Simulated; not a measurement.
# Se4Cm2, PBE: a self-consistent calculation at fixed positions

Program: an electronic-structure code (development build), plane waves with its own PAW datasets. The cell is a known structure type with other elements put in, then strained and with its atoms displaced. It was generated, and needn't be a real material.

## Input

Lengths are in Å, energies in eV and positions fractional. Keys for the starting density, mixing and convergence are left out.

```yaml
crystal:
  lattice:
    - [4.083334, 0.00508, 0.020475]
    - [0.00508, 4.046752, 0.0111]
    - [0.041773, 0.022648, 8.317121]
  atoms:
    - { symbol: Se, position: [0.004459, 0.97922, 0.993514] }
    - { symbol: Se, position: [0.513118, 0.49774, 0.981556] }
    - { symbol: Se, position: [0.468565, 0.030617, 0.642395] }
    - { symbol: Se, position: [0.014248, 0.473324, 0.388181] }
    - { symbol: Cm, position: [0.502801, 0.015805, 0.268515] }
    - { symbol: Cm, position: [0.010961, 0.532592, 0.730937] }
kpoints:
  mp_grid: { grid: [5, 5, 2], shift: [0.0, 0.5, 0.5] }
magnetization:
  spin_polarized: false
scf:
  occupations: { method: fermi_dirac }
  lower_state_search: "off"
hamiltonian:
  pseudopotentials: { kind: paw }
  xc: pbe
basis:
  ecutwfc: 420
```

## Result

- Free energy: -54264.1521 eV per cell, -9044.0253 eV per atom (its zero depends on the PAW datasets)
- Energy extrapolated to zero smearing: -54263.5281 eV per cell
- Valence electrons: 100
- k-points at the start of the run: 25
- Spin: not polarised

Electrons near each atom are the smooth valence density's integral over a sphere (radii in Å: Se 1.40, Cm 1.40). The spheres may overlap, only waves up to 11 Å⁻¹ are summed, and the values aren't ionic charges.

| Atom | Electrons |
|---|---|
| Se 1 | 14.96 |
| Se 2 | 14.96 |
| Se 3 | 15.06 |
| Se 4 | 15.05 |
| Cm 5 | 15.43 |
| Cm 6 | 15.52 |

Long-wave Fourier components of the smooth valence density, as its integral over the cell times exp(-iG·r), in electrons:

| h k l | d, Å | Re | Im |
|---|---|---|---|
| 0 0 1 | 8.317 | 5.20 | 4.39 |
| 0 0 2 | 4.158 | 0.18 | 4.05 |
| 1 0 0 | 4.083 | 0.25 | -3.63 |
| 0 1 0 | 4.047 | 0.00 | -1.83 |
| 1 0 1 | 3.680 | 0.35 | 7.77 |
| 1 0 -1 | 3.651 | -3.77 | -1.56 |
| 0 1 1 | 3.647 | -1.34 | -1.95 |
| 0 1 -1 | 3.631 | 4.66 | 10.5 |
| 1 0 2 | 2.928 | 2.87 | 16.3 |
| 0 1 2 | 2.908 | -3.67 | -17.5 |
| 1 0 -2 | 2.899 | 5.81 | -13.5 |
| 0 1 -2 | 2.892 | -4.34 | 18.4 |
| 1 1 0 | 2.878 | -18.1 | 3.05 |
| 1 -1 0 | 2.871 | -17.3 | -6.02 |

This state isn't known to be the ground state.
